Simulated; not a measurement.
# NY2H, r2SCANh: a self-consistent calculation at fixed positions

Program: an electronic-structure code (development build), plane waves with its own PAW datasets. The cell is a known structure type with other elements put in, then strained and with its atoms displaced. It was generated, and needn't be a real material.

## Input

Lengths are in Å, energies in eV and positions fractional. Keys for the starting density, mixing and convergence are left out.

```yaml
crystal:
  lattice:
    - [3.638943, 0.019931, 0.028994]
    - [-1.802211, 3.166309, 0.003059]
    - [0.037687, -2.083118, 6.303672]
  atoms:
    - { symbol: "N", position: [0.490581, 0.994894, 0.497133] }
    - { symbol: "Y", position: [0.234694, 0.483609, 0.713169] }
    - { symbol: "Y", position: [0.759418, 0.51332, 0.274067] }
    - { symbol: H, position: [0.004817, 0.018453, 0.000999] }
kpoints:
  mp_grid: { grid: [4, 4, 2], shift: [0, 0, 0] }
magnetization:
  spin_polarized: false
scf:
  occupations: { method: fermi_dirac }
hamiltonian:
  pseudopotentials: { kind: paw }
  xc: r2scanh
basis:
  ecutwfc: 500
```

## Result

The hybrid ran on the mesh above. Its free energy and density were then corrected to a 6×6×3 mesh, by adding the change that an r2SCAN run showed between the two meshes.

- Free energy: -8123.4786 eV per cell, -2030.8697 eV per atom (its zero depends on the PAW datasets)
- Valence electrons: 28
- k-points at the start of the run: 20
- Spin: not polarised

Electrons near each atom are the smooth valence density's integral over a sphere (radii in Å: N 1.02, Y 1.40, H 0.66). The spheres may overlap, only waves up to 11 Å⁻¹ are summed, and the values aren't ionic charges.

| Atom | Electrons |
|---|---|
| N 1 | 4.74 |
| Y 2 | 8.83 |
| Y 3 | 8.82 |
| H 4 | 0.58 |

Long-wave Fourier components of the smooth valence density, as its integral over the cell times exp(-iG·r), in electrons:

| h k l | d, Å | Re | Im |
|---|---|---|---|
| 0 0 1 | 6.314 | -7.20 | -0.24 |
| 0 0 2 | 3.157 | -5.77 | -0.70 |
| 1 0 0 | 3.138 | -2.09 | -0.23 |
| 0 1 -1 | 3.127 | -1.85 | -0.16 |
| 1 -1 0 | 3.096 | -2.70 | -0.02 |
| 0 1 0 | 3.021 | -6.27 | -0.08 |
| 1 0 -1 | 2.991 | -6.16 | 0.36 |
| 1 -1 1 | 2.990 | -6.03 | -0.29 |
| 1 0 1 | 2.659 | 12.4 | 0.72 |
| 0 1 -2 | 2.625 | 12.1 | -0.66 |
| 1 -1 -1 | 2.609 | 12.3 | -0.17 |
| 0 1 1 | 2.447 | 0.10 | -0.10 |
| 1 -1 2 | 2.429 | 0.72 | 0.13 |
| 1 0 -2 | 2.410 | 0.24 | -0.23 |

This state isn't known to be the ground state.
